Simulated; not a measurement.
# LiP3, PBE0: a self-consistent calculation at fixed positions

Program: an electronic-structure code (development build), plane waves with its own PAW datasets. The cell is a known structure type with other elements put in, then strained and with its atoms displaced. It was generated, and needn't be a real material.

## Input

Lengths are in Å, energies in eV and positions fractional. Keys for the starting density, mixing and convergence are left out.

```yaml
crystal:
  lattice:
    - [-1.998026, 3.159885, 3.363247]
    - [3.935879, 0.043254, -0.076389]
    - [2.067887, 3.23032, -3.389038]
  atoms:
    - { symbol: Li, position: [0.520049, 0.513018, 0.491005] }
    - { symbol: P, position: [0.010635, 0.01898, 0.977569] }
    - { symbol: P, position: [0.109495, 0.87361, 0.37009] }
    - { symbol: P, position: [0.644406, 0.882642, 0.896701] }
kpoints:
  mp_grid: { grid: [2, 3, 2], shift: [0, 0, 0] }
magnetization:
  spin_polarized: false
scf:
  occupations: { method: cold, width: 0.0154 }
hamiltonian:
  pseudopotentials: { kind: paw }
  xc: pbe0
basis:
  ecutwfc: 420
```

## Result

The hybrid ran on the mesh above. Its free energy and density were then corrected to a 4×5×4 mesh, by adding the change that a PBE run showed between the two meshes.

- Free energy: -2469.4452 eV per cell, -617.3613 eV per atom (its zero depends on the PAW datasets)
- Valence electrons: 18
- k-points at the start of the run: 8
- Spin: not polarised

Electrons near each atom are the smooth valence density's integral over a sphere (radii in Å: Li 1.40, P 1.39). The spheres may overlap, only waves up to 11 Å⁻¹ are summed, and the values aren't ionic charges.

| Atom | Electrons |
|---|---|
| Li 1 | 2.55 |
| P 2 | 5.62 |
| P 3 | 4.74 |
| P 4 | 5.01 |

Long-wave Fourier components of the smooth valence density, as its integral over the cell times exp(-iG·r), in electrons:

| h k l | d, Å | Re | Im |
|---|---|---|---|
| 0 0 1 | 4.632 | 1.27 | -0.13 |
| 1 0 0 | 4.597 | 1.47 | 0.60 |
| 1 -1 -1 | 3.447 | 3.41 | 3.43 |
| 0 1 1 | 3.382 | 4.66 | 0.01 |
| 1 0 -1 | 3.336 | 3.90 | 3.66 |
| 0 1 0 | 3.332 | 3.40 | 2.88 |
| 1 -1 0 | 3.317 | 4.42 | 0.06 |
| 1 0 1 | 3.195 | -0.13 | 0.31 |
| 1 -1 -2 | 2.421 | 2.63 | -0.19 |
| 2 -1 -1 | 2.387 | 2.46 | -0.15 |
| 0 1 2 | 2.370 | -1.71 | 1.43 |
| 1 1 0 | 2.332 | 2.43 | -0.10 |
| 1 1 1 | 2.323 | -1.88 | -0.68 |
| 0 1 -1 | 2.319 | 2.47 | -0.25 |

This state isn't known to be the ground state.
